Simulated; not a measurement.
# Mn2O4, r2SCAN +U: a self-consistent calculation at fixed positions

Program: an electronic-structure code (development build), plane waves with its own PAW datasets. The cell is a known structure type with other elements put in, at an estimated volume. It was generated, and needn't be a real material.

## Input

Lengths are in Å, energies in eV and positions fractional. Keys for the starting density, mixing and convergence are left out.

```yaml
crystal:
  lattice:
    - [4.600095, 0.0, 0.0]
    - [0.0, 4.600095, 0.0]
    - [0.0, 0.0, 2.852513]
  atoms:
    - { symbol: Mn, position: [0.0, 0.0, 0.0], spin: 4.5 }
    - { symbol: Mn, position: [0.5, 0.5, 0.5], spin: -4.5 }
    - { symbol: O, position: [0.6999, 0.6999, 0.0], spin: 0.0 }
    - { symbol: O, position: [0.8001, 0.1999, 0.5], spin: 0.0 }
    - { symbol: O, position: [0.3001, 0.3001, 0.0], spin: 0.0 }
    - { symbol: O, position: [0.1999, 0.8001, 0.5], spin: 0.0 }
kpoints:
  mp_grid: { grid: [4, 4, 6], shift: [0.5, 0.5, 0.5] }
magnetization:
  spin_polarized: true
scf:
  occupations: { method: fermi_dirac, width: 0.0147 }
hamiltonian:
  pseudopotentials: { kind: paw }
  xc: r2scan
  hubbard:
    projectors: all-electron-ortho-atomic
    sites: [{ species: Mn, l: d, u_eff: 2.16 }]
basis:
  ecutwfc: 500
```

## Result

- Free energy: -10080.6623 eV per cell, -1680.1104 eV per atom (its zero depends on the PAW datasets)
- Energy extrapolated to zero smearing: -10080.6623 eV per cell
- Valence electrons: 54
- k-points at the start of the run: 18
- Spin: collinear
- Total spin moment of the cell: about 0.0 μB

Electrons near each atom are the smooth valence density's integral over a sphere (radii in Å: Mn 1.40, O 0.95). The spheres may overlap, only waves up to 11 Å⁻¹ are summed, and the values aren't ionic charges. The spin moments are the program's own, from other spheres that don't overlap.

| Atom | Electrons | Spin moment, μB |
|---|---|---|
| Mn 1 | 15.31 | 2.67 |
| Mn 2 | 15.31 | -2.67 |
| O 3 | 5.71 | -0.01 |
| O 4 | 5.71 | 0.01 |
| O 5 | 5.71 | -0.01 |
| O 6 | 5.71 | 0.01 |

Long-wave Fourier components of the smooth valence density, as its integral over the cell times exp(-iG·r), in electrons:

| h k l | d, Å | Re | Im |
|---|---|---|---|
| 1 1 0 | 3.253 | 22.8 | 0.00 |
| 1 -1 0 | 3.253 | 22.8 | 0.00 |
| 0 1 1 | 2.424 | 12.8 | 0.00 |
| 0 1 -1 | 2.424 | 12.8 | 0.00 |
| 1 0 1 | 2.424 | 12.8 | 0.00 |
| 1 0 -1 | 2.424 | 12.8 | 0.00 |
| 0 2 0 | 2.300 | 5.39 | 0.00 |
| 2 0 0 | 2.300 | 5.39 | 0.00 |
| 1 1 1 | 2.145 | -12.0 | 0.00 |
| 1 1 -1 | 2.145 | -12.0 | 0.00 |
| 1 -1 1 | 2.145 | 12.0 | 0.00 |
| 1 -1 -1 | 2.145 | 12.0 | 0.00 |
| 1 2 0 | 2.057 | 7.09 | 0.00 |
| 1 -2 0 | 2.057 | -7.09 | 0.00 |

This state isn't known to be the ground state.
